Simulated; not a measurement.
# K2OsO2Br4, r2SCAN with spin-orbit coupling: a self-consistent calculation at fixed positions

Program: an electronic-structure code (development build), plane waves with its own PAW datasets. The cell is a known structure type with other elements put in, then strained and with its atoms displaced. It was generated, and needn't be a real material.

## Input

Lengths are in Å, energies in eV and positions fractional. Keys for the starting density, mixing and convergence are left out.

```yaml
crystal:
  lattice:
    - [-3.487706, 3.661065, 4.413102]
    - [3.603865, -3.728762, 4.559964]
    - [3.516893, 3.75795, -4.467177]
  atoms:
    - { symbol: K, position: [0.765155, 0.263011, 0.508421] }
    - { symbol: K, position: [0.240877, 0.741033, 0.484406] }
    - { symbol: Os, position: [0.033871, 0.009821, 0.012826] }
    - { symbol: O, position: [0.209152, 0.216545, 0.011839] }
    - { symbol: O, position: [0.7885, 0.805529, 0.998659] }
    - { symbol: Br, position: [0.231013, 0.226553, 0.476243] }
    - { symbol: Br, position: [0.23298, 0.757202, 0.010759] }
    - { symbol: Br, position: [0.753716, 0.771494, 0.520241] }
    - { symbol: Br, position: [0.746861, 0.231245, 0.97983] }
kpoints:
  mp_grid: { grid: [3, 3, 4], shift: [0.5, 0.5, 0.0] }
magnetization:
  noncollinear: true
  spin_orbit: true
scf:
  occupations: { method: fermi_dirac }
hamiltonian:
  pseudopotentials: { kind: paw_fr }
  xc: r2scan
basis:
  ecutwfc: 500
```

## Result

- Free energy: -26756.3695 eV per cell, -2972.9299 eV per atom (its zero depends on the PAW datasets)
- Energy extrapolated to zero smearing: -26756.3684 eV per cell
- Valence electrons: 74
- k-points at the start of the run: 19
- Spin: spinor wavefunctions, with every site's spin moment under 0.01 μB

Electrons near each atom are the smooth valence density's integral over a sphere (radii in Å: K 1.40, Os 1.40, O 0.95, Br 1.40). The spheres may overlap, only waves up to 11 Å⁻¹ are summed, and the values aren't ionic charges.

| Atom | Electrons |
|---|---|
| K 1 | 7.81 |
| K 2 | 7.81 |
| Os 3 | 15.48 |
| O 4 | 5.68 |
| O 5 | 5.49 |
| Br 6 | 6.22 |
| Br 7 | 6.27 |
| Br 8 | 6.15 |
| Br 9 | 6.13 |

Long-wave Fourier components of the smooth valence density, as its integral over the cell times exp(-iG·r), in electrons:

| h k l | d, Å | Re | Im |
|---|---|---|---|
| 0 1 -1 | 5.759 | 16.5 | 0.12 |
| 1 0 0 | 5.675 | 18.0 | -2.47 |
| 0 1 0 | 5.648 | 17.6 | -0.89 |
| 1 0 -1 | 5.507 | 18.3 | -1.36 |
| 0 0 1 | 5.158 | 9.63 | -1.51 |
| 1 -1 0 | 5.115 | 9.45 | -0.83 |
| 1 1 -1 | 4.485 | 8.55 | -0.26 |
| 1 -1 1 | 3.709 | 16.1 | -2.69 |
| 1 -1 -1 | 3.559 | 16.7 | -0.19 |
| 0 2 -1 | 3.422 | 13.1 | -0.37 |
| 1 1 0 | 3.399 | 12.4 | -2.24 |
| 1 1 -2 | 3.370 | 12.9 | -1.92 |
| 2 0 -1 | 3.325 | 12.0 | -4.48 |
| 1 -2 1 | 3.104 | 11.1 | -1.27 |

This state isn't known to be the ground state.
